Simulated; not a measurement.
# Ge2Te2, PBE: a self-consistent calculation at fixed positions

Program: an electronic-structure code (development build), plane waves with its own PAW datasets. The cell is strained, with displaced atoms. It was generated, and needn't be a real material.

## Input

Lengths are in Å, energies in eV and positions fractional. Keys for the starting density, mixing and convergence are left out.

```yaml
crystal:
  lattice:
    - [-2.992379, 0.102202, 3.019371]
    - [2.986108, 0.067929, 3.0131]
    - [-0.034273, 6.16191, 0.170131]
  atoms:
    - { symbol: Ge, position: [0.005388, 0.041042, 0.994008] }
    - { symbol: Ge, position: [0.581473, 0.472015, 0.51681] }
    - { symbol: Te, position: [0.06176, 0.954492, 0.497435] }
    - { symbol: Te, position: [0.47468, 0.468801, 0.991935] }
kpoints:
  mp_grid: { grid: [4, 4, 3], shift: [0.5, 0.5, 0.0] }
magnetization:
  spin_polarized: false
scf:
  occupations: { method: fermi_dirac }
  lower_state_search: "off"
hamiltonian:
  pseudopotentials: { kind: paw }
  xc: pbe
basis:
  ecutwfc: 420
```

## Result

- Free energy: -22550.0753 eV per cell, -5637.5188 eV per atom (its zero depends on the PAW datasets)
- Energy extrapolated to zero smearing: -22550.0738 eV per cell
- Valence electrons: 60
- k-points at the start of the run: 24
- Spin: not polarised

Electrons near each atom are the smooth valence density's integral over a sphere (radii in Å: Ge 1.40, Te 1.40). The spheres may overlap, only waves up to 11 Å⁻¹ are summed, and the values aren't ionic charges.

| Atom | Electrons |
|---|---|
| Ge 1 | 12.60 |
| Ge 2 | 12.55 |
| Te 3 | 14.06 |
| Te 4 | 14.08 |

Long-wave Fourier components of the smooth valence density, as the integral over the cell of the density times exp(-iG·r), in electrons:

| h k l | d, Å | Re | Im |
|---|---|---|---|
| 0 0 1 | 6.154 | 0.04 | 2.26 |
| 1 0 0 | 4.247 | 0.70 | -1.27 |
| 0 1 0 | 4.240 | -0.42 | -3.77 |
| 1 0 1 | 3.575 | -1.50 | -4.35 |
| 0 1 1 | 3.544 | 0.05 | -7.32 |
| 0 1 -1 | 3.442 | -0.68 | -4.42 |
| 1 0 -1 | 3.421 | -0.26 | -1.81 |
| 0 0 2 | 3.077 | 38.3 | -0.02 |
| 1 1 0 | 3.013 | 36.5 | -3.56 |
| 1 -1 0 | 2.989 | 33.4 | -10.1 |
| 1 1 1 | 2.768 | -0.08 | 5.80 |
| 1 -1 1 | 2.701 | 4.17 | 14.0 |
| 1 -1 -1 | 2.677 | 3.23 | 11.2 |
| 1 1 -1 | 2.648 | -0.54 | 2.64 |

This state isn't known to be the ground state.
